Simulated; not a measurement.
# NiF6Pt, r2SCAN: a self-consistent calculation at fixed positions

Program: an electronic-structure code (development build), plane waves with its own PAW datasets. The cell is a slab in vacuum. It was generated, and needn't be a real material.

## Input

Lengths are in Å, energies in eV and positions fractional. Keys for the starting density, mixing and convergence are left out.

```yaml
crystal:
  lattice:
    - [5.325383, 0.0, 0.0]
    - [-0.127592, 5.211551, 0.0]
    - [0.0, 0.0, 19.42941932]
  atoms:
    - { symbol: Ni, position: [0.630294, 0.342064, 0.46091603] }
    - { symbol: F, position: [0.849602, 0.002268, 0.43974893] }
    - { symbol: F, position: [0.11361, 0.965171, 0.55949297] }
    - { symbol: F, position: [0.955385, 0.538409, 0.48918839] }
    - { symbol: F, position: [0.44474, 0.630776, 0.48493389] }
    - { symbol: F, position: [0.626946, 0.197103, 0.56251909] }
    - { symbol: F, position: [0.333603, 0.129401, 0.43748091] }
    - { symbol: Pt, position: [0.139565, 0.832288, 0.45967586] }
kpoints:
  mp_grid: { grid: [4, 4, 1], shift: [0.5, 0.0, 0.0] }
magnetization:
  spin_polarized: true
scf:
  occupations: { method: methfessel_paxton, width: 0.0143 }
hamiltonian:
  pseudopotentials: { kind: paw }
  xc: r2scan
efield:
  axis: 3
  dipole_correction: true
basis:
  ecutwfc: 500
```

## Result

- Free energy: -23232.4678 eV per cell, -2904.0585 eV per atom (its zero depends on the PAW datasets)
- Energy extrapolated to zero smearing: -23232.4678 eV per cell
- Valence electrons: 78
- k-points at the start of the run: 8
- Spin: collinear
- Total spin moment of the cell: about 2.0 μB

Electrons near each atom are the smooth valence density's integral over a sphere (radii in Å: Ni 1.38, F 0.96, Pt 1.40). The spheres may overlap, only waves up to 11 Å⁻¹ are summed, and the values aren't ionic charges. The spin moments are the program's own, from other spheres that don't overlap.

| Atom | Electrons | Spin moment, μB |
|---|---|---|
| Ni 1 | 17.26 | 1.63 |
| F 2 | 6.79 | 0.03 |
| F 3 | 6.52 | -0.12 |
| F 4 | 6.76 | 0.03 |
| F 5 | 6.74 | 0.04 |
| F 6 | 6.48 | 0.52 |
| F 7 | 6.80 | 0.03 |
| Pt 8 | 17.47 | -0.13 |

Long-wave Fourier components of the smooth valence density, as its integral over the cell times exp(-iG·r), in electrons:

| h k l | d, Å | Re | Im |
|---|---|---|---|
| 0 0 1 | 19.429 | -74.1 | -9.73 |
| 0 0 2 | 9.715 | 63.2 | 18.4 |
| 0 0 3 | 6.476 | -47.3 | -25.0 |
| 1 0 0 | 5.324 | -0.42 | -0.09 |
| 0 1 0 | 5.212 | 7.32 | -3.79 |
| 1 0 1 | 5.135 | -0.12 | 0.32 |
| 1 0 -1 | 5.135 | 1.02 | -0.30 |
| 0 1 1 | 5.034 | -5.39 | 3.21 |
| 0 1 -1 | 5.034 | -6.37 | 3.05 |
| 0 0 4 | 4.857 | 29.1 | 29.2 |
| 1 0 2 | 4.669 | 0.40 | -0.52 |
| 1 0 -2 | 4.669 | -1.40 | 0.90 |
| 0 1 2 | 4.593 | 1.06 | -1.67 |
| 0 1 -2 | 4.593 | 2.75 | -0.90 |

This state isn't known to be the ground state.
